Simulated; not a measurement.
# SiBaF6, LDA: a self-consistent calculation at fixed positions

Program: an electronic-structure code (development build), plane waves with its own PAW datasets. The cell matches entry 1010205 of the Crystallography Open Database, at 0.988 times its volume per atom.

## Input

Lengths are in Å, energies in eV and positions fractional. Keys for the starting density, mixing and convergence are left out.

```yaml
crystal:
  lattice:
    - [4.731557, 0.0, 0.0]
    - [-0.656053, 4.685855, 0.0]
    - [-0.656053, -0.7543, 4.624743]
  atoms:
    - { symbol: Si, position: [0.0, 0.0, 0.0] }
    - { symbol: Ba, position: [0.5, 0.5, 0.5] }
    - { symbol: F, position: [0.746, 0.746, 0.085] }
    - { symbol: F, position: [0.085, 0.746, 0.746] }
    - { symbol: F, position: [0.746, 0.085, 0.746] }
    - { symbol: F, position: [0.254, 0.254, 0.915] }
    - { symbol: F, position: [0.254, 0.915, 0.254] }
    - { symbol: F, position: [0.915, 0.254, 0.254] }
kpoints:
  mp_grid: { grid: [4, 4, 4], shift: [0.5, 0.5, 0.5] }
magnetization:
  spin_polarized: false
scf:
  occupations: { method: fermi_dirac }
  lower_state_search: "off"
hamiltonian:
  pseudopotentials: { kind: paw }
  xc: lda
basis:
  ecutwfc: 420
```

## Result

- Free energy: -11162.9508 eV per cell, -1395.3688 eV per atom (its zero depends on the PAW datasets)
- Energy extrapolated to zero smearing: -11162.9508 eV per cell
- Valence electrons: 56
- k-points at the start of the run: 10
- Spin: not polarised

Electrons near each atom are the smooth valence density's integral over a sphere (radii in Å: Si 1.40, Ba 1.40, F 0.96). The spheres may overlap, only waves up to 11 Å⁻¹ are summed, and the values aren't ionic charges.

| Atom | Electrons |
|---|---|
| Si 1 | 7.61 |
| Ba 2 | 7.31 |
| F 3 | 6.77 |
| F 4 | 6.77 |
| F 5 | 6.77 |
| F 6 | 6.77 |
| F 7 | 6.77 |
| F 8 | 6.77 |

Long-wave Fourier components of the smooth valence density, as its integral over the cell times exp(-iG·r), in electrons:

| h k l | d, Å | Re | Im |
|---|---|---|---|
| 1 0 0 | 4.625 | 6.35 | 0.00 |
| 0 0 1 | 4.625 | 6.35 | 0.00 |
| 0 1 0 | 4.625 | 6.35 | 0.00 |
| 1 0 -1 | 3.570 | 5.07 | 0.00 |
| 0 1 -1 | 3.570 | 5.07 | 0.00 |
| 1 -1 0 | 3.570 | 5.07 | 0.00 |
| 1 0 1 | 3.035 | 4.10 | 0.00 |
| 1 1 0 | 3.035 | 4.10 | 0.00 |
| 0 1 1 | 3.035 | 4.10 | 0.00 |
| 1 1 -1 | 2.826 | 6.97 | 0.00 |
| 1 -1 1 | 2.826 | 6.97 | 0.00 |
| 1 -1 -1 | 2.826 | 6.97 | 0.00 |
| 1 1 1 | 2.322 | -26.0 | 0.00 |
| 2 0 0 | 2.312 | -11.8 | 0.00 |

This state isn't known to be the ground state.
